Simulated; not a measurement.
# PbTiO3, HSE06: a self-consistent calculation at fixed positions

Program: an electronic-structure code (development build), plane waves with its own PAW datasets. The cell is strained, with displaced atoms. It was generated, and needn't be a real material.

## Input

Lengths are in Å, energies in eV and positions fractional. Keys for the starting density, mixing and convergence are left out.

```yaml
crystal:
  lattice:
    - [3.889499, 0.005283, 0.012397]
    - [0.005283, 3.882471, -0.012833]
    - [0.012397, -0.012833, 3.862104]
  atoms:
    - { symbol: Pb, position: [0.969016, 0.007726, 0.974974] }
    - { symbol: Ti, position: [0.463808, 0.487239, 0.485662], spin: 1.0 }
    - { symbol: O, position: [0.979298, 0.458178, 0.530408] }
    - { symbol: O, position: [0.50853, 0.038937, 0.520029] }
    - { symbol: O, position: [0.461259, 0.462521, 0.982066] }
kpoints:
  mp_grid: { grid: [3, 3, 3], shift: [0, 0, 0] }
magnetization:
  spin_polarized: true
scf:
  occupations: { method: fermi_dirac }
hamiltonian:
  pseudopotentials: { kind: paw }
  xc: hse06
basis:
  ecutwfc: 420
```

## Result

The hybrid ran on the mesh above. Its free energy and density were then corrected to a 5×5×5 mesh, by adding the change that a PBE run showed between the two meshes.

- Free energy: -16114.0876 eV per cell, -3222.8175 eV per atom (its zero depends on the PAW datasets)
- Valence electrons: 44
- k-points at the start of the run: 14
- Spin: collinear, with every site's spin moment under 0.01 μB

Electrons near each atom are the smooth valence density's integral over a sphere (radii in Å: Pb 1.40, Ti 1.40, O 0.95). The spheres may overlap, only waves up to 11 Å⁻¹ are summed, and the values aren't ionic charges.

| Atom | Electrons |
|---|---|
| Pb 1 | 11.83 |
| Ti 2 | 12.31 |
| O 3 | 5.78 |
| O 4 | 5.82 |
| O 5 | 5.79 |

Long-wave Fourier components of the smooth valence density, as the integral over the cell of the density times exp(-iG·r), in electrons:

| h k l | d, Å | Re | Im |
|---|---|---|---|
| 1 0 0 | 3.889 | -4.15 | -0.43 |
| 0 1 0 | 3.882 | -4.16 | -4.92 |
| 0 0 1 | 3.862 | -4.28 | 2.85 |
| 1 1 0 | 2.752 | 8.79 | 4.66 |
| 1 0 1 | 2.749 | 8.60 | 2.39 |
| 0 1 -1 | 2.747 | 8.63 | 0.50 |
| 1 -1 0 | 2.744 | 8.98 | 2.34 |
| 1 0 -1 | 2.732 | 9.24 | -0.41 |
| 0 1 1 | 2.729 | 9.45 | 2.27 |
| 1 -1 1 | 2.247 | 9.96 | 0.27 |
| 1 1 -1 | 2.241 | 9.66 | 1.37 |
| 1 1 1 | 2.241 | 9.60 | 0.64 |
| 1 -1 -1 | 2.227 | 10.1 | 1.08 |
| 2 0 0 | 1.945 | 16.3 | 5.36 |

This state isn't known to be the ground state. A hybrid can settle in a wrong state on a partly filled d or f shell, so these values are doubtful.
